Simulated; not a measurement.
# Pt4In2Sr4, PBE: a self-consistent calculation at fixed positions

Program: an electronic-structure code (development build), plane waves with its own PAW datasets. The cell is strained, with displaced atoms. It was generated, and needn't be a real material.

## Input

Lengths are in Å, energies in eV and positions fractional. Keys for the starting density, mixing and convergence are left out.

```yaml
crystal:
  lattice:
    - [5.056882, 3.02829, 0.045114]
    - [4.930373, -2.811429, 0.160196]
    - [1.678383, 0.195279, -7.706983]
  atoms:
    - { symbol: Pt, position: [0.267084, 0.998695, 0.013938] }
    - { symbol: Pt, position: [0.005539, 0.715976, 0.502786] }
    - { symbol: Pt, position: [0.747556, 0.020042, 0.996284] }
    - { symbol: Pt, position: [0.028506, 0.257301, 0.513287] }
    - { symbol: In, position: [0.126442, 0.860858, 0.7452] }
    - { symbol: In, position: [0.875882, 0.13796, 0.261877] }
    - { symbol: Sr, position: [0.494544, 0.181819, 0.658721] }
    - { symbol: Sr, position: [0.822294, 0.492245, 0.846262] }
    - { symbol: Sr, position: [0.530502, 0.76447, 0.351584] }
    - { symbol: Sr, position: [0.196276, 0.506151, 0.145646] }
kpoints:
  mp_grid: { grid: [4, 4, 3], shift: [0.0, 0.5, 0.0] }
magnetization:
  spin_polarized: false
scf:
  occupations: { method: fermi_dirac }
  lower_state_search: "off"
hamiltonian:
  pseudopotentials: { kind: paw }
  xc: pbe
basis:
  ecutwfc: 420
```

## Result

- Free energy: -75470.8409 eV per cell, -7547.0841 eV per atom (its zero depends on the PAW datasets)
- Energy extrapolated to zero smearing: -75470.7891 eV per cell
- Valence electrons: 138
- k-points at the start of the run: 24
- Spin: not polarised

Electrons near each atom are the smooth valence density's integral over a sphere (radii in Å: Pt 1.40, In 1.40, Sr 1.40). The spheres may overlap, only waves up to 11 Å⁻¹ are summed, and the values aren't ionic charges.

| Atom | Electrons |
|---|---|
| Pt 1 | 17.06 |
| Pt 2 | 17.19 |
| Pt 3 | 17.09 |
| Pt 4 | 17.20 |
| In 5 | 11.88 |
| In 6 | 11.81 |
| Sr 7 | 8.17 |
| Sr 8 | 8.21 |
| Sr 9 | 8.14 |
| Sr 10 | 8.18 |

Long-wave Fourier components of the smooth valence density, as its integral over the cell times exp(-iG·r), in electrons:

| h k l | d, Å | Re | Im |
|---|---|---|---|
| 0 0 1 | 7.735 | -0.89 | 1.23 |
| 1 0 0 | 5.088 | 34.0 | -2.42 |
| 0 1 0 | 4.938 | 28.6 | -1.50 |
| 1 1 0 | 4.899 | 4.74 | -0.15 |
| 1 1 1 | 4.551 | 2.54 | -0.88 |
| 1 0 1 | 4.543 | -16.4 | 3.61 |
| 0 1 1 | 4.283 | 18.0 | -1.18 |
| 0 1 -1 | 4.050 | 24.1 | -2.19 |
| 1 0 -1 | 4.009 | -23.3 | 0.03 |
| 0 0 2 | 3.868 | 26.3 | -3.44 |
| 1 1 -1 | 3.821 | 6.66 | 2.31 |
| 1 1 2 | 3.365 | -4.07 | 2.24 |
| 1 0 2 | 3.302 | -1.71 | -4.02 |
| 0 1 2 | 3.140 | 2.90 | -3.15 |

This state isn't known to be the ground state.
